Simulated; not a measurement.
# Hg4Ba4S8, a composed functional: a self-consistent calculation at fixed positions

Program: an electronic-structure code (development build), plane waves with its own PAW datasets. The cell matches entry 4342638 of the Crystallography Open Database, at 1.018 times its volume per atom.

## Input

Lengths are in Å, energies in eV and positions fractional. Keys for the starting density, mixing and convergence are left out.

```yaml
crystal:
  lattice:
    - [4.24190319, 0.0, 0.0]
    - [0.0, 14.49409132, 0.0]
    - [0.0, 0.0, 7.37831632]
  atoms:
    - { symbol: Hg, position: [0.0, 0.35912, 0.57091] }
    - { symbol: Hg, position: [0.0, 0.64088, 0.07091] }
    - { symbol: Hg, position: [0.0, 0.14896, 0.23694] }
    - { symbol: Hg, position: [0.0, 0.85104, 0.73694] }
    - { symbol: Ba, position: [0.5, 0.39795, 0.0728] }
    - { symbol: Ba, position: [0.5, 0.60205, 0.5728] }
    - { symbol: Ba, position: [0.5, 0.109, 0.74947] }
    - { symbol: Ba, position: [0.5, 0.891, 0.24947] }
    - { symbol: S, position: [0.0, 0.5164, 0.2971] }
    - { symbol: S, position: [0.0, 0.4836, 0.7971] }
    - { symbol: S, position: [0.0, 0.2372, 0.9681] }
    - { symbol: S, position: [0.0, 0.7628, 0.4681] }
    - { symbol: S, position: [0.5, 0.278, 0.4599] }
    - { symbol: S, position: [0.5, 0.722, 0.9599] }
    - { symbol: S, position: [0.0, 0.0318, 0.459] }
    - { symbol: S, position: [0.0, 0.9682, 0.959] }
kpoints:
  mp_grid: { grid: [4, 2, 3], shift: [0.0, 0.0, 0.0] }
magnetization:
  spin_polarized: false
scf:
  occupations: { method: gaussian, width: 0.1408 }
  lower_state_search: "off"
hamiltonian:
  pseudopotentials: { kind: paw }
  xc: { exchange: r2scan, correlation: pbesol }
basis:
  ecutwfc: 500
```

## Result

- Free energy: -86558.3037 eV per cell, -5409.8940 eV per atom (its zero depends on the PAW datasets)
- Energy extrapolated to zero smearing: -86558.3037 eV per cell
- Valence electrons: 168
- k-points at the start of the run: 12
- Spin: not polarised

Electrons near each atom are the smooth valence density's integral over a sphere (radii in Å: Hg 1.40, Ba 1.40, S 1.32). The spheres may overlap, only waves up to 11 Å⁻¹ are summed, and the values aren't ionic charges.

| Atom | Electrons |
|---|---|
| Hg 1 | 18.56 |
| Hg 2 | 18.56 |
| Hg 3 | 18.63 |
| Hg 4 | 18.63 |
| Ba 5 | 7.34 |
| Ba 6 | 7.34 |
| Ba 7 | 7.33 |
| Ba 8 | 7.33 |
| S 9 | 5.40 |
| S 10 | 5.40 |
| S 11 | 5.40 |
| S 12 | 5.40 |
| S 13 | 5.31 |
| S 14 | 5.31 |
| S 15 | 5.40 |
| S 16 | 5.40 |

Long-wave Fourier components of the smooth valence density, as its integral over the cell times exp(-iG·r), in electrons:

| h k l | d, Å | Re | Im |
|---|---|---|---|
| 0 1 0 | 14.494 | -3.41 | 0.00 |
| 0 2 0 | 7.247 | -10.5 | 0.00 |
| 0 1 1 | 6.575 | -11.1 | 15.9 |
| 0 1 -1 | 6.575 | 11.1 | 15.9 |
| 0 2 1 | 5.170 | -29.2 | -21.3 |
| 0 2 -1 | 5.170 | 29.2 | -21.3 |
| 0 3 0 | 4.831 | -2.30 | 0.00 |
| 1 0 0 | 4.242 | 56.4 | 0.00 |
| 1 1 0 | 4.071 | 1.00 | 0.00 |
| 1 -1 0 | 4.071 | 1.00 | 0.00 |
| 0 3 1 | 4.042 | 2.56 | 7.79 |
| 0 3 -1 | 4.042 | -2.56 | 7.79 |
| 0 0 2 | 3.689 | -0.68 | -20.7 |
| 1 2 0 | 3.661 | -5.31 | 0.00 |

This state isn't known to be the ground state.
